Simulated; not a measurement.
# Te8Ga2Sc3Na, a composed functional: a self-consistent calculation at fixed positions

Program: an electronic-structure code (development build), plane waves with its own PAW datasets. The cell is a known structure type with other elements put in, at an estimated volume. It was generated, and needn't be a real material.

## Input

Lengths are in Å, energies in eV and positions fractional. Keys for the starting density, mixing and convergence are left out.

```yaml
crystal:
  lattice:
    - [8.329969, 0.0, 0.0]
    - [-4.164984, 7.213965, 0.0]
    - [0.0, 0.0, 6.713626]
  atoms:
    - { symbol: Te, position: [0.33333, 0.66667, 0.76685] }
    - { symbol: Te, position: [0.66667, 0.33333, 0.23315] }
    - { symbol: Te, position: [0.65026, 0.82513, 0.23565] }
    - { symbol: Te, position: [0.17487, 0.82513, 0.23565] }
    - { symbol: Te, position: [0.17487, 0.34974, 0.23565] }
    - { symbol: Te, position: [0.82513, 0.65026, 0.76435] }
    - { symbol: Te, position: [0.82513, 0.17487, 0.76435] }
    - { symbol: Te, position: [0.34974, 0.17487, 0.76435] }
    - { symbol: Ga, position: [0.33333, 0.66667, 0.39265] }
    - { symbol: Ga, position: [0.66667, 0.33333, 0.60735] }
    - { symbol: Sc, position: [0.5, 0.0, 0.0] }
    - { symbol: Sc, position: [0.0, 0.5, 0.0] }
    - { symbol: Sc, position: [0.5, 0.5, 0.0] }
    - { symbol: Na, position: [0.0, 0.0, 0.5] }
kpoints:
  mp_grid: { grid: [3, 3, 3], shift: [0.0, 0.0, 0.0] }
magnetization:
  spin_polarized: false
scf:
  occupations: { method: fermi_dirac }
  lower_state_search: "off"
hamiltonian:
  pseudopotentials: { kind: paw }
  xc: { exchange: r2scan, correlation: pbe }
basis:
  ecutwfc: 500
```

## Result

- Free energy: -71459.7870 eV per cell, -5104.2705 eV per atom (its zero depends on the PAW datasets)
- Energy extrapolated to zero smearing: -71459.7862 eV per cell
- Valence electrons: 196
- k-points at the start of the run: 7
- Spin: not polarised

Electrons near each atom are the smooth valence density's integral over a sphere (radii in Å: Te 1.40, Ga 1.40, Sc 1.40, Na 1.40). The spheres may overlap, only waves up to 11 Å⁻¹ are summed, and the values aren't ionic charges.

| Atom | Electrons |
|---|---|
| Te 1 | 14.34 |
| Te 2 | 14.34 |
| Te 3 | 14.31 |
| Te 4 | 14.31 |
| Te 5 | 14.31 |
| Te 6 | 14.31 |
| Te 7 | 14.31 |
| Te 8 | 14.31 |
| Ga 9 | 12.29 |
| Ga 10 | 12.29 |
| Sc 11 | 9.50 |
| Sc 12 | 9.50 |
| Sc 13 | 9.50 |
| Na 14 | 8.28 |

Long-wave Fourier components of the smooth valence density, as its integral over the cell times exp(-iG·r), in electrons:

| h k l | d, Å | Re | Im |
|---|---|---|---|
| 1 0 0 | 7.214 | -18.4 | 0.00 |
| 1 -1 0 | 7.214 | -18.4 | 0.00 |
| 0 1 0 | 7.214 | -18.4 | 0.00 |
| 0 0 1 | 6.714 | 12.4 | 0.00 |
| 0 1 1 | 4.915 | 6.36 | 0.00 |
| 0 1 -1 | 4.915 | -23.0 | 0.00 |
| 1 0 1 | 4.915 | -23.0 | 0.00 |
| 1 0 -1 | 4.915 | 6.36 | 0.00 |
| 1 -1 1 | 4.915 | 6.36 | 0.00 |
| 1 -1 -1 | 4.915 | -23.0 | 0.00 |
| 2 -1 0 | 4.165 | 20.8 | 0.00 |
| 1 1 0 | 4.165 | 20.8 | 0.00 |
| 1 -2 0 | 4.165 | 20.8 | 0.00 |
| 2 0 0 | 3.607 | -24.6 | 0.00 |

This state isn't known to be the ground state.
